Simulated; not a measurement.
# Cl10Pb4Ag2, r2SCAN: a self-consistent calculation at fixed positions

Program: an electronic-structure code (development build), plane waves with its own PAW datasets. The cell is a known structure type with other elements put in, then strained and with its atoms displaced. It was generated, and needn't be a real material.

## Input

Lengths are in Å, energies in eV and positions fractional. Keys for the starting density, mixing and convergence are left out.

```yaml
crystal:
  lattice:
    - [-0.034837, 6.712235, -0.005603]
    - [8.043461, -3.397354, 0.037295]
    - [0.763189, 0.002217, -7.587983]
  atoms:
    - { symbol: Cl, position: [0.499525, 0.165781, 0.55706] }
    - { symbol: Cl, position: [0.272174, 0.819209, 0.916044] }
    - { symbol: Cl, position: [0.511741, 0.794678, 0.412609] }
    - { symbol: Cl, position: [0.639134, 0.147433, 0.060976] }
    - { symbol: Pb, position: [0.332872, 0.215095, 0.953505] }
    - { symbol: Pb, position: [0.114707, 0.803608, 0.564992] }
    - { symbol: Pb, position: [0.632475, 0.763391, 0.088867] }
    - { symbol: Pb, position: [0.882948, 0.217102, 0.43411] }
    - { symbol: Ag, position: [0.511495, 0.486649, 0.524864] }
    - { symbol: Ag, position: [0.993172, 0.464682, 0.01141] }
    - { symbol: Cl, position: [0.160936, 0.450617, 0.683051] }
    - { symbol: Cl, position: [0.685504, 0.555383, 0.82796] }
    - { symbol: Cl, position: [0.866521, 0.570399, 0.328022] }
    - { symbol: Cl, position: [0.308516, 0.443508, 0.197712] }
    - { symbol: Cl, position: [0.104496, 0.02877, 0.240881] }
    - { symbol: Cl, position: [0.960171, 0.013493, 0.754553] }
kpoints:
  mp_grid: { grid: [3, 3, 3], shift: [0.5, 0.5, 0.5] }
magnetization:
  spin_polarized: false
scf:
  occupations: { method: fermi_dirac }
  lower_state_search: "off"
hamiltonian:
  pseudopotentials: { kind: paw }
  xc: r2scan
basis:
  ecutwfc: 500
```

## Result

- Free energy: -73744.7055 eV per cell, -4609.0441 eV per atom (its zero depends on the PAW datasets)
- Energy extrapolated to zero smearing: -73744.7055 eV per cell
- Valence electrons: 164
- k-points at the start of the run: 14
- Spin: not polarised

Electrons near each atom are the smooth valence density's integral over a sphere (radii in Å: Cl 1.28, Pb 1.40, Ag 1.40). The spheres may overlap, only waves up to 11 Å⁻¹ are summed, and the values aren't ionic charges.

| Atom | Electrons |
|---|---|
| Cl 1 | 6.23 |
| Cl 2 | 6.20 |
| Cl 3 | 6.24 |
| Cl 4 | 6.26 |
| Pb 5 | 11.87 |
| Pb 6 | 11.72 |
| Pb 7 | 11.75 |
| Pb 8 | 11.75 |
| Ag 9 | 17.97 |
| Ag 10 | 17.85 |
| Cl 11 | 6.23 |
| Cl 12 | 6.23 |
| Cl 13 | 6.23 |
| Cl 14 | 6.25 |
| Cl 15 | 6.23 |
| Cl 16 | 6.21 |

Long-wave Fourier components of the smooth valence density, as its integral over the cell times exp(-iG·r), in electrons:

| h k l | d, Å | Re | Im |
|---|---|---|---|
| 0 1 0 | 7.989 | -24.2 | -5.20 |
| 0 0 1 | 7.591 | -0.11 | -1.91 |
| 1 -1 0 | 6.211 | 6.21 | -1.66 |
| 1 0 0 | 6.165 | 0.28 | -3.26 |
| 0 1 1 | 5.787 | 0.32 | -3.59 |
| 0 1 -1 | 5.257 | -0.30 | -2.35 |
| 1 -1 -1 | 4.894 | -23.8 | 1.51 |
| 1 0 1 | 4.878 | 18.7 | -2.48 |
| 1 -1 1 | 4.725 | 1.82 | 5.52 |
| 1 0 -1 | 4.698 | -2.07 | -3.96 |
| 1 -2 0 | 4.193 | -3.83 | -7.24 |
| 1 1 0 | 4.151 | 1.11 | -7.50 |
| 0 2 0 | 3.994 | 7.08 | 2.61 |
| 0 0 2 | 3.796 | 42.0 | -6.43 |

This state isn't known to be the ground state.
